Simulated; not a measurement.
# O6Cr2, HSE06: a self-consistent calculation at fixed positions

Program: an electronic-structure code (development build), plane waves with its own PAW datasets. The cell is strained, with displaced atoms. It was generated, and needn't be a real material.

## Input

Lengths are in Å, energies in eV and positions fractional. Keys for the starting density, mixing and convergence are left out.

```yaml
crystal:
  lattice:
    - [2.47799704, 4.30292697, -0.09980128]
    - [2.37942353, -4.24775944, 0.09414485]
    - [0.00678323, 0.13016625, -5.80511066]
  atoms:
    - { symbol: O, position: [0.13542979, 0.44556308, 0.75878966] }
    - { symbol: O, position: [0.4715178, 0.1525401, 0.25050716] }
    - { symbol: Cr, position: [0.90621575, 0.10984967, 0.75512983] }
    - { symbol: Cr, position: [0.11143523, 0.90228792, 0.2447888] }
    - { symbol: O, position: [0.8895923, 0.88123895, 0.99883057] }
    - { symbol: O, position: [0.87667072, 0.86990439, 0.5022263] }
    - { symbol: O, position: [0.64264116, 0.20018873, 0.73548671] }
    - { symbol: O, position: [0.20207303, 0.66761026, 0.23490747] }
kpoints:
  mp_grid: { grid: [3, 3, 2], shift: [0, 0, 0] }
magnetization:
  spin_polarized: false
scf:
  occupations: { method: fermi_dirac }
hamiltonian:
  pseudopotentials: { kind: paw }
  xc: hse06
basis:
  ecutwfc: 420
```

## Result

The hybrid ran on the mesh above. Its free energy and density were then corrected to a 4×4×3 mesh, by adding the change that a PBE run showed between the two meshes.

- Free energy: -10148.4032 eV per cell, -1268.5504 eV per atom (its zero depends on the PAW datasets)
- Valence electrons: 64
- k-points at the start of the run: 10
- Spin: not polarised

Electrons near each atom are the smooth valence density's integral over a sphere (radii in Å: O 0.95, Cr 1.40). The spheres may overlap, only waves up to 11 Å⁻¹ are summed, and the values aren't ionic charges.

| Atom | Electrons |
|---|---|
| O 1 | 5.97 |
| O 2 | 5.71 |
| Cr 3 | 16.98 |
| Cr 4 | 17.12 |
| O 5 | 5.72 |
| O 6 | 5.71 |
| O 7 | 5.67 |
| O 8 | 6.00 |

Long-wave Fourier components of the smooth valence density, as its integral over the cell times exp(-iG·r), in electrons:

| h k l | d, Å | Re | Im |
|---|---|---|---|
| 0 0 1 | 5.801 | 1.07 | 0.13 |
| 1 -1 0 | 4.271 | 2.36 | -1.30 |
| 1 0 0 | 4.264 | 21.6 | 0.45 |
| 0 1 0 | 4.181 | 21.7 | 0.28 |
| 1 -1 1 | 3.516 | -25.2 | 1.27 |
| 1 0 1 | 3.475 | -16.1 | 2.96 |
| 0 1 -1 | 3.426 | -18.0 | 4.28 |
| 1 0 -1 | 3.397 | 18.7 | -5.51 |
| 1 -1 -1 | 3.368 | 24.8 | -0.38 |
| 0 1 1 | 3.359 | 18.1 | -3.33 |
| 0 0 2 | 2.900 | -26.1 | -1.17 |
| 2 -1 0 | 2.481 | 5.63 | 14.1 |
| 1 -1 2 | 2.451 | 12.2 | 1.34 |
| 1 -2 0 | 2.432 | 3.75 | -13.5 |

This state isn't known to be the ground state.
